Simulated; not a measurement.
# LuO6RuBa2, a composed functional: a self-consistent calculation at fixed positions

Program: an electronic-structure code (development build), plane waves with its own PAW datasets. The cell is a slab in vacuum. It was generated, and needn't be a real material.

## Input

Lengths are in Å, energies in eV and positions fractional. Keys for the starting density, mixing and convergence are left out.

```yaml
crystal:
  lattice:
    - [6.249631, 0.0, 0.0]
    - [0.211612, -6.266182, 0.0]
    - [0.0, 0.0, 19.19346869]
  atoms:
    - { symbol: Lu, position: [0.877996, 0.888393, 0.44414909] }
    - { symbol: O, position: [0.154175, 0.139365, 0.44285898] }
    - { symbol: O, position: [0.166451, 0.645173, 0.4501444] }
    - { symbol: O, position: [0.632497, 0.617586, 0.44698548] }
    - { symbol: O, position: [0.596349, 0.09554, 0.44615782] }
    - { symbol: O, position: [0.876586, 0.893615, 0.54322115] }
    - { symbol: O, position: [0.377434, 0.370103, 0.53676931] }
    - { symbol: Ru, position: [0.393342, 0.323039, 0.44520863] }
    - { symbol: Ba, position: [0.418628, 0.84835, 0.55714102] }
    - { symbol: Ba, position: [0.884601, 0.353823, 0.53373323] }
kpoints:
  mp_grid: { grid: [3, 3, 1], shift: [0.5, 0.0, 0.0] }
magnetization:
  spin_polarized: false
scf:
  occupations: { method: fermi_dirac, width: 0.0509 }
  lower_state_search: "off"
hamiltonian:
  pseudopotentials: { kind: paw }
  xc: { exchange: r2scan, correlation: pbe }
efield:
  axis: 3
  dipole_correction: true
basis:
  ecutwfc: 500
```

## Result

- Free energy: -35972.8456 eV per cell, -3597.2846 eV per atom (its zero depends on the PAW datasets)
- Energy extrapolated to zero smearing: -35972.7732 eV per cell
- Valence electrons: 97
- k-points at the start of the run: 5
- Spin: not polarised

Electrons near each atom are the smooth valence density's integral over a sphere (radii in Å: Lu 1.40, O 0.95, Ru 1.40, Ba 1.40). The spheres may overlap, only waves up to 11 Å⁻¹ are summed, and the values aren't ionic charges.

| Atom | Electrons |
|---|---|
| Lu 1 | 23.26 |
| O 2 | 5.64 |
| O 3 | 5.52 |
| O 4 | 5.54 |
| O 5 | 5.72 |
| O 6 | 5.72 |
| O 7 | 5.69 |
| Ru 8 | 15.50 |
| Ba 9 | 7.29 |
| Ba 10 | 7.33 |

Long-wave Fourier components of the smooth valence density, as its integral over the cell times exp(-iG·r), in electrons:

| h k l | d, Å | Re | Im |
|---|---|---|---|
| 0 0 1 | 19.194 | -90.8 | -13.5 |
| 0 0 2 | 9.597 | 73.6 | 24.7 |
| 0 0 3 | 6.398 | -49.0 | -31.9 |
| 0 1 0 | 6.266 | 11.9 | 2.63 |
| 1 0 0 | 6.246 | 2.00 | 6.06 |
| 0 1 1 | 5.957 | -10.8 | -5.35 |
| 0 1 -1 | 5.957 | -10.9 | 0.87 |
| 1 0 1 | 5.939 | -0.39 | -7.65 |
| 1 0 -1 | 5.939 | -3.69 | -3.90 |
| 0 1 2 | 5.247 | 7.47 | 7.04 |
| 0 1 -2 | 5.247 | 8.29 | -4.68 |
| 1 0 2 | 5.235 | -0.93 | 8.28 |
| 1 0 -2 | 5.235 | 5.10 | 1.61 |
| 0 0 4 | 4.798 | 21.9 | 34.2 |

This state isn't known to be the ground state.
